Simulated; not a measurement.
# GeCl, a composed functional: a self-consistent calculation at fixed positions

Program: an electronic-structure code (development build), plane waves with its own PAW datasets. The system is an isolated atom, molecule or cluster in a periodic box.

## Input

Lengths are in Å, energies in eV and positions fractional. Keys for the starting density, mixing and convergence are left out.

```yaml
crystal:
  lattice:
    - [12.991252, 0.0, 0.0]
    - [0.0, 9.860216, 0.0]
    - [0.0, 0.0, 9.845259]
  atoms:
    - { symbol: Ge, position: [0.290788, 0.048709, 0.471135] }
    - { symbol: Cl, position: [0.171266, 0.161163, 0.434987] }
kpoints:
  mp_grid: { grid: [1, 1, 1], shift: [0.0, 0.0, 0.0] }
magnetization:
  spin_polarized: false
scf:
  occupations: { method: fermi_dirac }
  lower_state_search: "off"
hamiltonian:
  pseudopotentials: { kind: paw }
  xc: { exchange: rpw86, correlation: pbe }
basis:
  ecutwfc: 420
```

## Result

- Free energy: -5420.0507 eV per cell, -2710.0254 eV per atom (its zero depends on the PAW datasets)
- Energy extrapolated to zero smearing: -5419.9383 eV per cell
- Valence electrons: 21
- k-points at the start of the run: 1
- Spin: not polarised

Electrons near each atom are the smooth valence density's integral over a sphere (radii in Å: Ge 1.40, Cl 1.28). The spheres may overlap, only waves up to 11 Å⁻¹ are summed, and the values aren't ionic charges.

| Atom | Electrons |
|---|---|
| Ge 1 | 13.04 |
| Cl 2 | 6.41 |

Long-wave Fourier components of the smooth valence density, as its integral over the cell times exp(-iG·r), in electrons:

| h k l | d, Å | Re | Im |
|---|---|---|---|
| 1 0 0 | 12.991 | -0.25 | -19.1 |
| 0 1 0 | 9.860 | 16.2 | -9.58 |
| 0 0 1 | 9.845 | -19.1 | -5.01 |
| 1 1 0 | 7.854 | -10.1 | -16.5 |
| 1 -1 0 | 7.854 | 6.92 | -13.4 |
| 1 0 1 | 7.847 | -3.97 | 16.9 |
| 1 0 -1 | 7.847 | 4.97 | 18.1 |
| 0 1 1 | 6.967 | -17.7 | 5.07 |
| 0 1 -1 | 6.967 | -12.2 | 12.0 |
| 2 0 0 | 6.496 | -14.3 | 1.17 |
| 1 1 1 | 6.140 | 5.29 | 17.5 |
| 1 1 -1 | 6.140 | 13.2 | 12.7 |
| 1 -1 1 | 6.140 | -8.39 | 10.1 |
| 1 -1 -1 | 6.140 | -3.61 | 15.0 |

This state isn't known to be the ground state.
